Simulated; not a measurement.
# Sn2Cl2O2, a composed functional: a self-consistent calculation at fixed positions

Program: an electronic-structure code (development build), plane waves with its own PAW datasets. The cell is a known structure type with other elements put in, then strained and with its atoms displaced. It was generated, and needn't be a real material.

## Input

Lengths are in Å, energies in eV and positions fractional. Keys for the starting density, mixing and convergence are left out.

```yaml
crystal:
  lattice:
    - [3.788028, 0.033856, -0.076253]
    - [0.033856, 3.823513, 0.019321]
    - [-0.144221, 0.036542, 6.89941]
  atoms:
    - { symbol: Sn, position: [0.262362, 0.225868, 0.339917] }
    - { symbol: Sn, position: [0.836029, 0.756171, 0.686709] }
    - { symbol: Cl, position: [0.759956, 0.770863, 0.164524] }
    - { symbol: Cl, position: [0.295787, 0.266589, 0.856668] }
    - { symbol: O, position: [0.747482, 0.297484, 0.504073] }
    - { symbol: O, position: [0.204392, 0.770189, 0.498256] }
kpoints:
  mp_grid: { grid: [5, 5, 3], shift: [0.0, 0.5, 0.5] }
magnetization:
  spin_polarized: false
scf:
  occupations: { method: fermi_dirac, width: 0.0209 }
  lower_state_search: "off"
hamiltonian:
  pseudopotentials: { kind: paw }
  xc: { exchange: r2scan, correlation: pbe }
total_charge: -2
basis:
  ecutwfc: 500
```

## Result

- Free energy: -15363.7302 eV per cell, -2560.6217 eV per atom (its zero depends on the PAW datasets)
- Energy extrapolated to zero smearing: -15363.7302 eV per cell
- Valence electrons: 56
- k-points at the start of the run: 38
- Spin: not polarised

Electrons near each atom are the smooth valence density's integral over a sphere (radii in Å: Sn 1.40, Cl 1.28, O 0.95). The spheres may overlap, only waves up to 11 Å⁻¹ are summed, and the values aren't ionic charges.

| Atom | Electrons |
|---|---|
| Sn 1 | 12.51 |
| Sn 2 | 12.58 |
| Cl 3 | 6.45 |
| Cl 4 | 6.44 |
| O 5 | 5.83 |
| O 6 | 5.91 |

Long-wave Fourier components of the smooth valence density, as its integral over the cell times exp(-iG·r), in electrons:

| h k l | d, Å | Re | Im |
|---|---|---|---|
| 0 0 1 | 6.895 | -15.7 | 0.52 |
| 0 1 0 | 3.823 | 1.08 | 0.28 |
| 1 0 0 | 3.785 | 4.49 | -0.89 |
| 0 0 2 | 3.447 | -3.62 | 1.96 |
| 1 0 -1 | 3.377 | 4.96 | -2.33 |
| 0 1 1 | 3.359 | -8.85 | -0.93 |
| 0 1 -1 | 3.328 | 8.81 | 2.20 |
| 1 0 1 | 3.262 | -11.3 | 4.72 |
| 1 1 0 | 2.714 | -11.3 | 4.79 |
| 1 -1 0 | 2.666 | 11.7 | -8.40 |
| 1 0 -2 | 2.603 | -17.2 | 2.14 |
| 0 1 2 | 2.574 | 14.6 | -2.22 |
| 0 1 -2 | 2.546 | -17.2 | -2.60 |
| 1 1 -1 | 2.545 | -0.71 | -0.68 |

This state isn't known to be the ground state.
